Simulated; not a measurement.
# Se2Ag2Cu2, Hartree-Fock: a self-consistent calculation at fixed positions

Program: an electronic-structure code (development build), plane waves with its own PAW datasets. The cell is a known structure type with other elements put in, at an estimated volume. It was generated, and needn't be a real material.

## Input

Lengths are in Å, energies in eV and positions fractional. Keys for the starting density, mixing and convergence are left out.

```yaml
crystal:
  lattice:
    - [2.066328, 3.389592, 0.0]
    - [2.066328, -3.389592, 0.0]
    - [0.0, 0.0, -8.132984]
  atoms:
    - { symbol: Se, position: [0.8, 0.2, 0.75] }
    - { symbol: Se, position: [0.2, 0.8, 0.25] }
    - { symbol: Ag, position: [0.0, 0.0, 0.0] }
    - { symbol: Ag, position: [0.0, 0.0, 0.5] }
    - { symbol: Cu, position: [0.46, 0.54, 0.75] }
    - { symbol: Cu, position: [0.54, 0.46, 0.25] }
kpoints:
  mp_grid: { grid: [3, 3, 1], shift: [0, 0, 0] }
magnetization:
  spin_polarized: false
scf:
  occupations: { method: fermi_dirac }
hamiltonian:
  pseudopotentials: { kind: paw }
  xc: hf
basis:
  ecutwfc: 420
```

## Result

The hybrid ran on the mesh above. Its free energy and density were then corrected to a 5×5×3 mesh, by adding the change that a PBE run showed between the two meshes.

- Free energy: -39098.0472 eV per cell, -6516.3412 eV per atom (its zero depends on the PAW datasets)
- Valence electrons: 108
- k-points at the start of the run: 4
- Spin: not polarised

Electrons near each atom are the smooth valence density's integral over a sphere (radii in Å: Se 1.40, Ag 1.40, Cu 1.40). The spheres may overlap, only waves up to 11 Å⁻¹ are summed, and the values aren't ionic charges.

| Atom | Electrons |
|---|---|
| Se 1 | 15.47 |
| Se 2 | 15.47 |
| Ag 3 | 18.15 |
| Ag 4 | 18.15 |
| Cu 5 | 18.83 |
| Cu 6 | 18.83 |

Long-wave Fourier components of the smooth valence density, as the integral over the cell of the density times exp(-iG·r), in electrons:

| h k l | d, Å | Re | Im |
|---|---|---|---|
| 0 0 2 | 4.066 | -28.5 | 0.00 |
| 0 1 0 | 3.529 | 5.22 | 0.00 |
| 1 0 0 | 3.529 | 5.22 | 0.00 |
| 1 -1 0 | 3.390 | 35.5 | 0.00 |
| 0 1 1 | 3.237 | 14.2 | 0.00 |
| 0 1 -1 | 3.237 | -14.2 | 0.00 |
| 1 0 1 | 3.237 | -14.2 | 0.00 |
| 1 0 -1 | 3.237 | 14.2 | 0.00 |
| 1 -1 1 | 3.129 | -27.7 | 0.00 |
| 1 -1 -1 | 3.129 | 27.7 | 0.00 |
| 0 1 2 | 2.665 | 44.1 | 0.00 |
| 0 1 -2 | 2.665 | 44.1 | 0.00 |
| 1 0 2 | 2.665 | 44.1 | 0.00 |
| 1 0 -2 | 2.665 | 44.1 | 0.00 |

This state isn't known to be the ground state.
